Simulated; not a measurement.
# SiO4Zr2, PBE: a self-consistent calculation at fixed positions

Program: an electronic-structure code (development build), plane waves with its own PAW datasets. The system is an isolated atom, molecule or cluster in a periodic box.

## Input

Lengths are in Å, energies in eV and positions fractional. Keys for the starting density, mixing and convergence are left out.

```yaml
crystal:
  lattice:
    - [16.829141, 0.0, 0.0]
    - [0.0, 16.829141, 0.0]
    - [0.0, 0.0, 16.829141]
  atoms:
    - { symbol: Si, position: [0.5, 0.5, 0.5] }
    - { symbol: O, position: [0.5, 0.568839113, 0.439612763] }
    - { symbol: Zr, position: [0.5, 0.687470352, 0.415424037] }
    - { symbol: O, position: [0.431160887, 0.5, 0.560387237] }
    - { symbol: O, position: [0.568839113, 0.5, 0.560387237] }
    - { symbol: O, position: [0.5, 0.431160887, 0.439612763] }
    - { symbol: Zr, position: [0.687470352, 0.5, 0.584575963] }
kpoints:
  mp_grid: { grid: [1, 1, 1], shift: [0.0, 0.0, 0.0] }
magnetization:
  spin_polarized: false
scf:
  occupations: { method: gaussian, width: 0.0124 }
  lower_state_search: "off"
hamiltonian:
  pseudopotentials: { kind: paw }
  xc: pbe
basis:
  ecutwfc: 420
```

## Result

- Free energy: -11262.3044 eV per cell, -1608.9006 eV per atom (its zero depends on the PAW datasets)
- Energy extrapolated to zero smearing: -11262.2985 eV per cell
- Valence electrons: 52
- k-points at the start of the run: 1
- Spin: not polarised

Electrons near each atom are the smooth valence density's integral over a sphere (radii in Å: Si 1.40, O 0.95, Zr 1.40). The spheres may overlap, only waves up to 11 Å⁻¹ are summed, and the values aren't ionic charges.

| Atom | Electrons |
|---|---|
| Si 1 | 8.93 |
| O 2 | 5.81 |
| Zr 3 | 9.74 |
| O 4 | 5.68 |
| O 5 | 5.81 |
| O 6 | 5.68 |
| Zr 7 | 9.74 |

Long-wave Fourier components of the smooth valence density, as its integral over the cell times exp(-iG·r), in electrons:

| h k l | d, Å | Re | Im |
|---|---|---|---|
| 0 0 1 | 16.829 | -46.0 | 0.00 |
| 0 1 0 | 16.829 | -42.8 | 10.3 |
| 1 0 0 | 16.829 | -42.8 | 10.3 |
| 0 1 1 | 11.900 | 43.2 | -12.4 |
| 0 1 -1 | 11.900 | 33.1 | -4.85 |
| 1 0 1 | 11.900 | 33.1 | -4.85 |
| 1 0 -1 | 11.900 | 43.2 | -12.4 |
| 1 1 0 | 11.900 | 34.1 | -20.0 |
| 1 -1 0 | 11.900 | 34.2 | 0.00 |
| 1 1 1 | 9.716 | -30.7 | 16.7 |
| 1 1 -1 | 9.716 | -30.7 | 16.7 |
| 1 -1 1 | 9.716 | -21.1 | 0.00 |
| 1 -1 -1 | 9.716 | -40.6 | 0.00 |
| 0 0 2 | 8.415 | 30.5 | 0.00 |

This state isn't known to be the ground state.
